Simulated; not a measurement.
# C2NdNi2, PBE +U with spin-orbit coupling: a self-consistent calculation at fixed positions

Program: an electronic-structure code (development build), plane waves with its own PAW datasets. The cell is a known structure type with other elements put in, at an estimated volume. It was generated, and needn't be a real material.

## Input

Lengths are in Å, energies in eV and positions fractional. Keys for the starting density, mixing and convergence are left out.

```yaml
crystal:
  lattice:
    - [0.0, 3.591507, 0.0]
    - [3.591507, 0.0, 0.0]
    - [1.795754, 1.795754, -4.141313]
  atoms:
    - { symbol: C, position: [0.375, 0.375, 0.25] }
    - { symbol: C, position: [0.625, 0.625, 0.75] }
    - { symbol: Nd, position: [0.0, 0.0, 0.0], spin: 3, spin_axis: [0.46828, -0.61775, -0.63174] }
    - { symbol: Ni, position: [0.75, 0.25, 0.5], spin: 2, spin_axis: [0.46828, -0.61775, -0.63174] }
    - { symbol: Ni, position: [0.25, 0.75, 0.5], spin: 2, spin_axis: [0.46828, -0.61775, -0.63174] }
kpoints:
  mp_grid: { grid: [6, 6, 4], shift: [0.5, 0.5, 0.5] }
magnetization:
  noncollinear: true
  spin_orbit: true
scf:
  occupations: { method: fermi_dirac }
hamiltonian:
  pseudopotentials: { kind: paw_fr }
  xc: pbe
  hubbard:
    projectors: all-electron-ortho-atomic
    sites:
      - { species: Nd, l: f, u_eff: 7.05 }
      - { species: Ni, l: d, u_eff: 2.28 }
basis:
  ecutwfc: 420
```

## Result

- Free energy: -19514.9456 eV per cell, -3902.9891 eV per atom (its zero depends on the PAW datasets)
- Energy extrapolated to zero smearing: -19514.8800 eV per cell
- Valence electrons: 58
- k-points at the start of the run: 72
- Spin: spinor wavefunctions
- Total spin moment of the cell: about (0.5, -0.2, -3.0) μB

Electrons near each atom are the smooth valence density's integral over a sphere (radii in Å: C 1.06, Nd 1.40, Ni 1.38). The spheres may overlap, only waves up to 11 Å⁻¹ are summed, and the values aren't ionic charges. The spin moments are the program's own, under a smooth weight round each atom that overlaps its neighbours', so an atom can show some of a neighbour's spin and they needn't add up to the total.

| Atom | Electrons | Spin moment (x, y, z), μB |
|---|---|---|
| C 1 | 3.68 | 0.00, 0.00, -0.02 |
| C 2 | 3.68 | 0.00, 0.00, -0.02 |
| Nd 3 | 11.76 | 0.42, -0.18, -2.63 |
| Ni 4 | 18.53 | 0.01, -0.01, -0.09 |
| Ni 5 | 18.53 | 0.01, -0.01, -0.09 |

Eigenvalues of the Hubbard occupation matrices (spin and orbital together):

- Nd 3 4f: 0.01 0.01 0.01 0.01 0.01 0.01 0.01 0.01 0.01 0.01 0.02 0.99 0.99 0.99
- Ni 4 3d: 0.85 0.85 0.86 0.86 0.86 0.86 0.89 0.89 0.91 0.93
- Ni 5 3d: 0.85 0.85 0.86 0.86 0.86 0.86 0.89 0.89 0.91 0.93

Long-wave Fourier components of the smooth valence density, as its integral over the cell times exp(-iG·r), in electrons:

| h k l | d, Å | Re | Im |
|---|---|---|---|
| 0 0 1 | 4.141 | -21.7 | 0.00 |
| 0 1 1 | 3.295 | 3.72 | 0.00 |
| 1 0 1 | 3.295 | 3.72 | 0.00 |
| 0 1 0 | 3.295 | 3.72 | 0.00 |
| 1 0 0 | 3.295 | 3.72 | 0.00 |
| 1 -1 0 | 2.540 | -16.2 | 0.00 |
| 1 1 1 | 2.540 | -16.2 | 0.00 |
| 0 1 2 | 2.189 | 5.87 | 0.00 |
| 1 0 2 | 2.189 | 5.88 | 0.00 |
| 0 1 -1 | 2.189 | 5.87 | 0.00 |
| 1 0 -1 | 2.189 | 5.88 | 0.00 |
| 1 1 2 | 2.165 | 26.1 | 0.00 |
| 1 -1 1 | 2.165 | 26.1 | 0.00 |
| 1 -1 -1 | 2.165 | 26.1 | 0.00 |

This state isn't known to be the ground state. An open f shell has many self-consistent states, and a run often ends in a higher one.
